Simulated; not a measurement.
# K4Ag2Sb2, PBE with spin-orbit coupling: a self-consistent calculation at fixed positions

Program: an electronic-structure code (development build), plane waves with its own PAW datasets. The cell is strained, with displaced atoms. It was generated, and needn't be a real material.

## Input

Lengths are in Å, energies in eV and positions fractional. Keys for the starting density, mixing and convergence are left out.

```yaml
crystal:
  lattice:
    - [5.240335, 4.0995, -0.00275]
    - [5.263538, -4.128721, 0.001971]
    - [0.000468, 0.003576, -6.233878]
  atoms:
    - { symbol: K, position: [0.668163, 0.961603, 0.751195] }
    - { symbol: K, position: [0.3141, 0.981714, 0.248475] }
    - { symbol: K, position: [0.000683, 0.706186, 0.249385] }
    - { symbol: K, position: [0.023222, 0.306234, 0.668899] }
    - { symbol: Ag, position: [0.511623, 0.511632, 0.031923] }
    - { symbol: Ag, position: [0.461738, 0.50739, 0.523292] }
    - { symbol: Sb, position: [0.243472, 0.749147, 0.741843] }
    - { symbol: Sb, position: [0.741331, 0.260397, 0.293369] }
kpoints:
  mp_grid: { grid: [3, 3, 3], shift: [0.5, 0.0, 0.5] }
magnetization:
  noncollinear: true
  spin_orbit: true
scf:
  occupations: { method: fermi_dirac }
hamiltonian:
  pseudopotentials: { kind: paw_fr }
  xc: pbe
basis:
  ecutwfc: 420
```

## Result

- Free energy: -34312.8848 eV per cell, -4289.1106 eV per atom (its zero depends on the PAW datasets)
- Energy extrapolated to zero smearing: -34312.8847 eV per cell
- Valence electrons: 104
- k-points at the start of the run: 14
- Spin: spinor wavefunctions, with every site's spin moment under 0.01 μB

Electrons near each atom are the smooth valence density's integral over a sphere (radii in Å: K 1.40, Ag 1.40, Sb 1.40). The spheres may overlap, only waves up to 11 Å⁻¹ are summed, and the values aren't ionic charges.

| Atom | Electrons |
|---|---|
| K 1 | 7.83 |
| K 2 | 7.85 |
| K 3 | 7.84 |
| K 4 | 7.87 |
| Ag 5 | 18.09 |
| Ag 6 | 18.30 |
| Sb 7 | 13.36 |
| Sb 8 | 13.26 |

Long-wave Fourier components of the smooth valence density, as the integral over the cell of the density times exp(-iG·r), in electrons:

| h k l | d, Å | Re | Im |
|---|---|---|---|
| 0 1 0 | 6.495 | -25.2 | 4.97 |
| 1 0 0 | 6.460 | -25.7 | -4.38 |
| 0 0 1 | 6.234 | -7.90 | -1.38 |
| 1 1 0 | 5.252 | 45.3 | 0.19 |
| 0 1 -1 | 4.499 | 13.5 | 4.86 |
| 0 1 1 | 4.496 | -10.3 | 7.20 |
| 1 0 1 | 4.488 | 9.37 | 3.17 |
| 1 0 -1 | 4.484 | -16.0 | 2.28 |
| 1 -1 0 | 4.114 | -0.65 | 3.27 |
| 1 1 1 | 4.017 | -3.33 | -6.17 |
| 1 1 -1 | 4.016 | -0.93 | 1.58 |
| 1 -1 1 | 3.436 | -17.6 | -5.69 |
| 1 -1 -1 | 3.432 | 25.9 | -6.84 |
| 0 2 0 | 3.248 | 8.93 | 2.35 |

This state isn't known to be the ground state.
